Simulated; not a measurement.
# Hg6Sc2TmPb3, PBE: a self-consistent calculation at fixed positions

Program: an electronic-structure code (development build), plane waves with its own PAW datasets. The cell is a stack of two films. It was generated, and needn't be a real material.

## Input

Lengths are in Å, energies in eV and positions fractional. Keys for the starting density, mixing and convergence are left out.

```yaml
crystal:
  lattice:
    - [5.622451, 0.041702, 0.097868]
    - [0.035699, 4.748689, -0.097231]
    - [0.196725, -0.228312, 11.23599]
  atoms:
    - { symbol: Hg, position: [0.776249, 0.069155, 0.456702] }
    - { symbol: Hg, position: [0.281344, 0.613276, 0.081946] }
    - { symbol: Hg, position: [0.532139, 0.090113, 0.197094] }
    - { symbol: Hg, position: [0.818166, 0.607355, 0.094598] }
    - { symbol: Hg, position: [0.288929, 0.07812, 0.478079] }
    - { symbol: Hg, position: [0.065549, 0.607586, 0.352923] }
    - { symbol: Sc, position: [0.011421, 0.06894, 0.190185] }
    - { symbol: Sc, position: [0.541645, 0.608862, 0.374772] }
    - { symbol: Tm, position: [0.560138, 0.900762, 0.873814] }
    - { symbol: Pb, position: [0.508243, 0.387499, 0.680259] }
    - { symbol: Pb, position: [0.036909, 0.89835, 0.680013] }
    - { symbol: Pb, position: [0.009746, 0.408619, 0.862861] }
kpoints:
  mp_grid: { grid: [3, 4, 2], shift: [0.5, 0.5, 0.5] }
magnetization:
  spin_polarized: false
scf:
  occupations: { method: fermi_dirac }
  lower_state_search: "off"
hamiltonian:
  pseudopotentials: { kind: paw }
  xc: pbe
basis:
  ecutwfc: 420
```

## Result

- Free energy: -135782.7887 eV per cell, -11315.2324 eV per atom (its zero depends on the PAW datasets)
- Energy extrapolated to zero smearing: -135782.4961 eV per cell
- Valence electrons: 207
- k-points at the start of the run: 12
- Spin: not polarised

Electrons near each atom are the smooth valence density's integral over a sphere (radii in Å: Hg 1.40, Sc 1.40, Tm 1.40, Pb 1.40). The spheres may overlap, only waves up to 11 Å⁻¹ are summed, and the values aren't ionic charges.

| Atom | Electrons |
|---|---|
| Hg 1 | 18.74 |
| Hg 2 | 18.73 |
| Hg 3 | 18.72 |
| Hg 4 | 18.79 |
| Hg 5 | 18.75 |
| Hg 6 | 18.74 |
| Sc 7 | 9.60 |
| Sc 8 | 9.55 |
| Tm 9 | 20.81 |
| Pb 10 | 12.03 |
| Pb 11 | 12.05 |
| Pb 12 | 12.06 |

Long-wave Fourier components of the smooth valence density, as its integral over the cell times exp(-iG·r), in electrons:

| h k l | d, Å | Re | Im |
|---|---|---|---|
| 0 0 1 | 11.224 | -0.85 | -28.9 |
| 1 0 0 | 5.619 | -5.95 | 1.99 |
| 0 0 2 | 5.612 | 5.08 | 5.45 |
| 1 0 1 | 5.097 | -8.13 | 1.03 |
| 1 0 -1 | 4.955 | -5.34 | 13.5 |
| 0 1 0 | 4.745 | 13.4 | 14.5 |
| 0 1 -1 | 4.437 | -29.6 | 15.2 |
| 0 1 1 | 4.308 | -19.2 | 28.0 |
| 1 0 2 | 4.043 | -5.09 | -3.54 |
| 1 0 -2 | 3.902 | 6.36 | -2.69 |
| 0 0 3 | 3.741 | -28.9 | -32.3 |
| 0 1 -2 | 3.699 | 7.41 | -4.51 |
| 1 1 0 | 3.655 | -18.8 | 17.3 |
| 1 -1 0 | 3.597 | -22.0 | 2.19 |

This state isn't known to be the ground state.
